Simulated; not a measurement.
# Tl4Ti4P4Se20, r2SCAN: a self-consistent calculation at fixed positions

Program: an electronic-structure code (development build), plane waves with its own PAW datasets. The cell is a slab in vacuum. It was generated, and needn't be a real material.

## Input

Lengths are in Å, energies in eV and positions fractional. Keys for the starting density, mixing and convergence are left out.

```yaml
crystal:
  lattice:
    - [9.901817, 0.0, 0.0]
    - [-2.92807, -9.21916, 0.0]
    - [0.0, 0.0, 26.50502634]
  atoms:
    - { symbol: Tl, position: [0.235494, 0.567703, 0.33351824] }
    - { symbol: Tl, position: [0.791178, 0.489491, 0.52567006] }
    - { symbol: Tl, position: [0.646892, 0.435313, 0.32069389] }
    - { symbol: Tl, position: [0.178649, 0.391541, 0.50861959] }
    - { symbol: Ti, position: [0.848136, 0.943222, 0.47394482] }
    - { symbol: Ti, position: [0.418149, 0.903219, 0.66942868] }
    - { symbol: Ti, position: [0.569953, 0.966796, 0.35911828] }
    - { symbol: Ti, position: [0.077318, 0.915336, 0.56504999] }
    - { symbol: P, position: [0.879599, 0.252821, 0.40246558] }
    - { symbol: P, position: [0.396016, 0.15066, 0.59017011] }
    - { symbol: P, position: [0.561015, 0.693148, 0.44369257] }
    - { symbol: P, position: [0.114767, 0.624073, 0.64153242] }
    - { symbol: Se, position: [0.681949, 0.136102, 0.45712748] }
    - { symbol: Se, position: [0.229295, 0.081765, 0.63283] }
    - { symbol: Se, position: [0.709267, 0.794163, 0.38773354] }
    - { symbol: Se, position: [0.26798, 0.722111, 0.5926209] }
    - { symbol: Se, position: [0.385004, 0.131671, 0.37047045] }
    - { symbol: Se, position: [0.944874, 0.064648, 0.56630015] }
    - { symbol: Se, position: [0.014637, 0.804333, 0.48548486] }
    - { symbol: Se, position: [0.603892, 0.763102, 0.67930611] }
    - { symbol: Se, position: [0.026333, 0.143417, 0.40975901] }
    - { symbol: Se, position: [0.590617, 0.101595, 0.59632525] }
    - { symbol: Se, position: [0.393075, 0.794009, 0.43154453] }
    - { symbol: Se, position: [0.943888, 0.740523, 0.62315409] }
    - { symbol: Se, position: [0.124605, 0.814682, 0.33016998] }
    - { symbol: Se, position: [0.638482, 0.748265, 0.51732287] }
    - { symbol: Se, position: [0.781435, 0.159241, 0.32708728] }
    - { symbol: Se, position: [0.313934, 0.102681, 0.51465518] }
    - { symbol: Se, position: [0.93814, 0.490717, 0.39746068] }
    - { symbol: Se, position: [0.514376, 0.428717, 0.59345433] }
    - { symbol: Se, position: [0.49096, 0.431144, 0.4455661] }
    - { symbol: Se, position: [0.045071, 0.4108, 0.63169] }
kpoints:
  mp_grid: { grid: [2, 2, 1], shift: [0.0, 0.0, 0.0] }
magnetization:
  spin_polarized: false
scf:
  occupations: { method: fermi_dirac }
  lower_state_search: "off"
hamiltonian:
  pseudopotentials: { kind: paw }
  xc: r2scan
efield:
  axis: 3
  dipole_correction: true
basis:
  ecutwfc: 500
```

## Result

- Free energy: -168456.0063 eV per cell, -5264.2502 eV per atom (its zero depends on the PAW datasets)
- Energy extrapolated to zero smearing: -168455.7552 eV per cell
- Valence electrons: 440
- k-points at the start of the run: 4
- Spin: not polarised

Electrons near each atom are the smooth valence density's integral over a sphere (radii in Å: Tl 1.40, Ti 1.40, P 1.39, Se 1.40). The spheres may overlap, only waves up to 11 Å⁻¹ are summed, and the values aren't ionic charges.

| Atom | Electrons |
|---|---|
| Tl 1 | 11.15 |
| Tl 2 | 11.13 |
| Tl 3 | 11.09 |
| Tl 4 | 11.09 |
| Ti 5 | 10.60 |
| Ti 6 | 10.37 |
| Ti 7 | 10.54 |
| Ti 8 | 11.20 |
| P 9 | 5.08 |
| P 10 | 5.51 |
| P 11 | 5.24 |
| P 12 | 5.37 |
| Se 13 | 14.88 |
| Se 14 | 15.46 |
| Se 15 | 15.27 |
| Se 16 | 15.30 |
| Se 17 | 14.70 |
| Se 18 | 15.12 |
| Se 19 | 15.12 |
| Se 20 | 14.74 |
| Se 21 | 15.23 |
| Se 22 | 15.06 |
| Se 23 | 15.05 |
| Se 24 | 15.09 |
| Se 25 | 14.70 |
| Se 26 | 15.19 |
| Se 27 | 15.12 |
| Se 28 | 15.11 |
| Se 29 | 15.01 |
| Se 30 | 14.76 |
| Se 31 | 14.82 |
| Se 32 | 15.25 |

Long-wave Fourier components of the smooth valence density, as its integral over the cell times exp(-iG·r), in electrons:

| h k l | d, Å | Re | Im |
|---|---|---|---|
| 0 0 1 | 26.505 | -340 | -14.4 |
| 0 0 2 | 13.252 | 120 | 9.38 |
| 1 0 0 | 9.437 | -5.21 | 7.19 |
| 0 1 0 | 9.219 | 45.7 | 26.5 |
| 1 0 1 | 8.890 | 24.5 | -6.62 |
| 1 0 -1 | 8.890 | -25.4 | -6.45 |
| 0 0 3 | 8.835 | 56.9 | 9.88 |
| 0 1 1 | 8.707 | -56.8 | -11.7 |
| 0 1 -1 | 8.707 | -17.8 | -19.9 |
| 1 -1 0 | 7.897 | -7.15 | -9.52 |
| 1 0 2 | 7.687 | -27.0 | -1.47 |
| 1 0 -2 | 7.687 | 45.9 | 16.7 |
| 1 -1 1 | 7.568 | -1.53 | 26.6 |
| 1 -1 -1 | 7.568 | -14.0 | -7.14 |

This state isn't known to be the ground state.
